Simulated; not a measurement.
# C2SiOH5I, r2SCAN: a self-consistent calculation at fixed positions

Program: an electronic-structure code (development build), plane waves with its own PAW datasets. The system is an isolated atom, molecule or cluster in a periodic box.

## Input

Lengths are in Å, energies in eV and positions fractional. Keys for the starting density, mixing and convergence are left out.

```yaml
crystal:
  lattice:
    - [13.612386, 0.0, 0.0]
    - [0.0, 12.235953, 0.0]
    - [0.0, 0.0, 14.127944]
  atoms:
    - { symbol: C, position: [0.518078222, 0.541762992, 0.388070327] }
    - { symbol: C, position: [0.578876813, 0.538240256, 0.47672319] }
    - { symbol: Si, position: [0.522444314, 0.533283215, 0.579707839] }
    - { symbol: O, position: [0.393267733, 0.541664914, 0.584137918] }
    - { symbol: H, position: [0.479416038, 0.468086455, 0.379925095] }
    - { symbol: H, position: [0.469457425, 0.614684665, 0.391719156] }
    - { symbol: H, position: [0.570046603, 0.555040651, 0.333714531] }
    - { symbol: H, position: [0.653646308, 0.531589351, 0.477524243] }
    - { symbol: H, position: [0.577939406, 0.530848361, 0.666285469] }
    - { symbol: I, position: [0.346353692, 0.385315335, 0.567749684] }
kpoints:
  mp_grid: { grid: [1, 1, 1], shift: [0.0, 0.0, 0.0] }
magnetization:
  spin_polarized: false
scf:
  occupations: { method: fermi_dirac }
  lower_state_search: "off"
hamiltonian:
  pseudopotentials: { kind: paw }
  xc: r2scan
basis:
  ecutwfc: 500
```

## Result

- Free energy: -9315.5589 eV per cell, -931.5559 eV per atom (its zero depends on the PAW datasets)
- Energy extrapolated to zero smearing: -9315.5553 eV per cell
- Valence electrons: 40
- k-points at the start of the run: 1
- Spin: not polarised

Electrons near each atom are the smooth valence density's integral over a sphere (radii in Å: C 1.06, Si 1.40, O 0.95, H 0.66, I 1.40). The spheres may overlap, only waves up to 11 Å⁻¹ are summed, and the values aren't ionic charges.

| Atom | Electrons |
|---|---|
| C 1 | 4.72 |
| C 2 | 4.49 |
| Si 3 | 4.60 |
| O 4 | 5.67 |
| H 5 | 0.93 |
| H 6 | 0.85 |
| H 7 | 0.93 |
| H 8 | 0.95 |
| H 9 | 0.74 |
| I 10 | 15.06 |

Long-wave Fourier components of the smooth valence density, as its integral over the cell times exp(-iG·r), in electrons:

| h k l | d, Å | Re | Im |
|---|---|---|---|
| 0 0 1 | 14.128 | -33.7 | 7.08 |
| 1 0 0 | 13.612 | -29.3 | -13.0 |
| 0 1 0 | 12.236 | -33.6 | -5.36 |
| 1 0 1 | 9.803 | 31.8 | 8.10 |
| 1 0 -1 | 9.803 | 16.9 | 15.0 |
| 0 1 1 | 9.249 | 32.7 | -0.18 |
| 0 1 -1 | 9.249 | 23.9 | 10.4 |
| 1 1 0 | 9.100 | 16.6 | 10.7 |
| 1 -1 0 | 9.100 | 33.7 | 8.08 |
| 1 1 1 | 7.650 | -21.8 | -10.2 |
| 1 1 -1 | 7.650 | -4.85 | -9.51 |
| 1 -1 1 | 7.650 | -31.7 | -1.41 |
| 1 -1 -1 | 7.650 | -25.1 | -12.2 |
| 0 0 2 | 7.064 | 18.8 | -12.2 |

This state isn't known to be the ground state.
